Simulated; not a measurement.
# Ge, PBE: a self-consistent calculation at fixed positions

Program: an electronic-structure code (development build), plane waves with its own PAW datasets. The system is an isolated atom, molecule or cluster in a periodic box.

## Input

Lengths are in Å, energies in eV and positions fractional. Keys for the starting density, mixing and convergence are left out.

```yaml
crystal:
  lattice:
    - [6.45464, 0.0, 0.0]
    - [0.0, 9.613982, 0.0]
    - [0.0, 0.0, 9.113042]
  atoms:
    - { symbol: Ge, position: [0.795296, 0.79396, 0.260602] }
kpoints:
  mp_grid: { grid: [1, 1, 1], shift: [0.0, 0.0, 0.0] }
magnetization:
  spin_polarized: false
scf:
  occupations: { method: fermi_dirac }
  lower_state_search: "off"
hamiltonian:
  pseudopotentials: { kind: paw }
  xc: pbe
basis:
  ecutwfc: 420
```

## Result

- Free energy: -4290.8110 eV per cell, -4290.8110 eV per atom (its zero depends on the PAW datasets)
- Energy extrapolated to zero smearing: -4290.6226 eV per cell
- Valence electrons: 14
- k-points at the start of the run: 1
- Spin: not polarised

Electrons near each atom are the smooth valence density's integral over a sphere (radii in Å: Ge 1.40). The spheres may overlap, only waves up to 11 Å⁻¹ are summed, and the values aren't ionic charges.

| Atom | Electrons |
|---|---|
| Ge 1 | 12.31 |

Long-wave Fourier components of the smooth valence density, as its integral over the cell times exp(-iG·r), in electrons:

| h k l | d, Å | Re | Im |
|---|---|---|---|
| 0 1 0 | 9.614 | 3.62 | 12.8 |
| 0 0 1 | 9.113 | -0.88 | -13.2 |
| 0 1 1 | 6.614 | 11.9 | -4.24 |
| 0 1 -1 | 6.614 | -12.3 | 2.62 |
| 1 0 0 | 6.455 | 3.55 | 12.1 |
| 1 1 0 | 5.359 | -10.2 | 6.43 |
| 1 -1 0 | 5.359 | 12.1 | -0.10 |
| 1 0 1 | 5.267 | 11.3 | -4.14 |
| 1 0 -1 | 5.267 | -11.8 | 2.60 |
| 0 2 0 | 4.807 | -9.91 | 6.11 |
| 1 1 1 | 4.619 | 6.79 | 9.37 |
| 1 1 -1 | 4.619 | -5.49 | -10.2 |
| 1 -1 1 | 4.619 | -0.87 | -11.5 |
| 1 -1 -1 | 4.619 | -0.67 | 11.6 |

This state isn't known to be the ground state.
